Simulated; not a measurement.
# AsH3, CAM-B3LYP: a self-consistent calculation at fixed positions

Program: an electronic-structure code (development build), plane waves with its own PAW datasets. The system is an isolated atom, molecule or cluster in a periodic box.

## Input

Lengths are in Å, energies in eV and positions fractional. Keys for the starting density, mixing and convergence are left out.

```yaml
crystal:
  lattice:
    - [12.500272, 0.0, 0.0]
    - [0.0, 13.289569, 0.0]
    - [0.0, 0.0, 13.099788]
  atoms:
    - { symbol: As, position: [0.533197471, 0.497996152, 0.466323359] }
    - { symbol: H, position: [0.449991193, 0.423265221, 0.429397208] }
    - { symbol: H, position: [0.456549294, 0.576734779, 0.501960565] }
    - { symbol: H, position: [0.550008807, 0.451262036, 0.570602792] }
kpoints:
  mp_grid: { grid: [1, 1, 1], shift: [0, 0, 0] }
magnetization:
  spin_polarized: false
scf:
  occupations: { method: fermi_dirac, width: 0.0635 }
hamiltonian:
  pseudopotentials: { kind: paw }
  xc: cam_b3lyp
basis:
  ecutwfc: 420
```

## Result

- Free energy: -4915.8947 eV per cell, -1228.9737 eV per atom (its zero depends on the PAW datasets)
- Valence electrons: 18
- k-points at the start of the run: 1
- Spin: not polarised

Electrons near each atom are the smooth valence density's integral over a sphere (radii in Å: As 1.40, H 0.66). The spheres may overlap, only waves up to 11 Å⁻¹ are summed, and the values aren't ionic charges.

| Atom | Electrons |
|---|---|
| As 1 | 14.48 |
| H 2 | 0.70 |
| H 3 | 0.72 |
| H 4 | 0.70 |

Long-wave Fourier components of the smooth valence density, as its integral over the cell times exp(-iG·r), in electrons:

| h k l | d, Å | Re | Im |
|---|---|---|---|
| 0 1 0 | 13.290 | -17.3 | -0.47 |
| 0 0 1 | 13.100 | -17.0 | -3.07 |
| 1 0 0 | 12.500 | -17.0 | 2.78 |
| 0 1 1 | 9.329 | 16.3 | 3.37 |
| 0 1 -1 | 9.329 | 16.5 | -2.59 |
| 1 1 0 | 9.105 | 16.5 | -2.32 |
| 1 -1 0 | 9.105 | 16.3 | -3.20 |
| 1 0 1 | 9.043 | 16.5 | 0.28 |
| 1 0 -1 | 9.043 | 15.7 | -5.55 |
| 1 1 1 | 7.477 | -16.0 | -0.47 |
| 1 1 -1 | 7.477 | -15.3 | 4.98 |
| 1 -1 1 | 7.477 | -16.0 | 0.07 |
| 1 -1 -1 | 7.477 | -14.9 | 5.90 |
| 0 2 0 | 6.645 | 15.4 | 0.86 |

This state isn't known to be the ground state.
